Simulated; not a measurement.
# Au, a composed functional: a self-consistent calculation at fixed positions

Program: an electronic-structure code (development build), plane waves with its own PAW datasets. The cell matches entry 9013040 of the Crystallography Open Database, at 1.043 times its volume per atom.

## Input

Lengths are in Å, energies in eV and positions fractional. Keys for the starting density, mixing and convergence are left out.

```yaml
crystal:
  lattice:
    - [0.0, 2.08774764, 2.08774764]
    - [2.08774764, 0.0, 2.08774764]
    - [2.08774764, 2.08774764, 0.0]
  atoms:
    - { symbol: Au, position: [0.0, 0.0, 0.0] }
kpoints:
  mp_grid: { grid: [7, 7, 7], shift: [0.0, 0.0, 0.0] }
magnetization:
  spin_polarized: false
scf:
  occupations: { method: fermi_dirac, width: 0.1189 }
  lower_state_search: "off"
hamiltonian:
  pseudopotentials: { kind: paw }
  xc: { exchange: { rpbe: 0.79, rpw86: 0.21 }, correlation: pbesol }
basis:
  ecutwfc: 420
```

## Result

- Free energy: -13193.0282 eV per cell, -13193.0282 eV per atom (its zero depends on the PAW datasets)
- Energy extrapolated to zero smearing: -13193.0262 eV per cell
- Valence electrons: 19
- k-points at the start of the run: 20
- Spin: not polarised

Electrons near each atom are the smooth valence density's integral over a sphere (radii in Å: Au 1.40). The spheres may overlap, only waves up to 11 Å⁻¹ are summed, and the values aren't ionic charges.

| Atom | Electrons |
|---|---|
| Au 1 | 17.79 |

Long-wave Fourier components of the smooth valence density, as its integral over the cell times exp(-iG·r), in electrons:

| h k l | d, Å | Re | Im |
|---|---|---|---|
| 0 0 1 | 2.411 | 9.29 | 0.00 |
| 0 1 0 | 2.411 | 9.29 | 0.00 |
| 1 0 0 | 2.411 | 9.29 | 0.00 |
| 1 1 1 | 2.411 | 9.29 | 0.00 |
| 0 1 1 | 2.088 | 7.59 | 0.00 |
| 1 0 1 | 2.088 | 7.59 | 0.00 |
| 1 1 0 | 2.088 | 7.59 | 0.00 |
| 0 1 -1 | 1.476 | 3.63 | 0.00 |
| 1 0 -1 | 1.476 | 3.63 | 0.00 |
| 1 1 2 | 1.476 | 3.63 | 0.00 |
| 1 -1 0 | 1.476 | 3.63 | 0.00 |
| 1 2 1 | 1.476 | 3.63 | 0.00 |
| 2 1 1 | 1.476 | 3.63 | 0.00 |
| 0 1 2 | 1.259 | 2.09 | 0.00 |

This state isn't known to be the ground state.
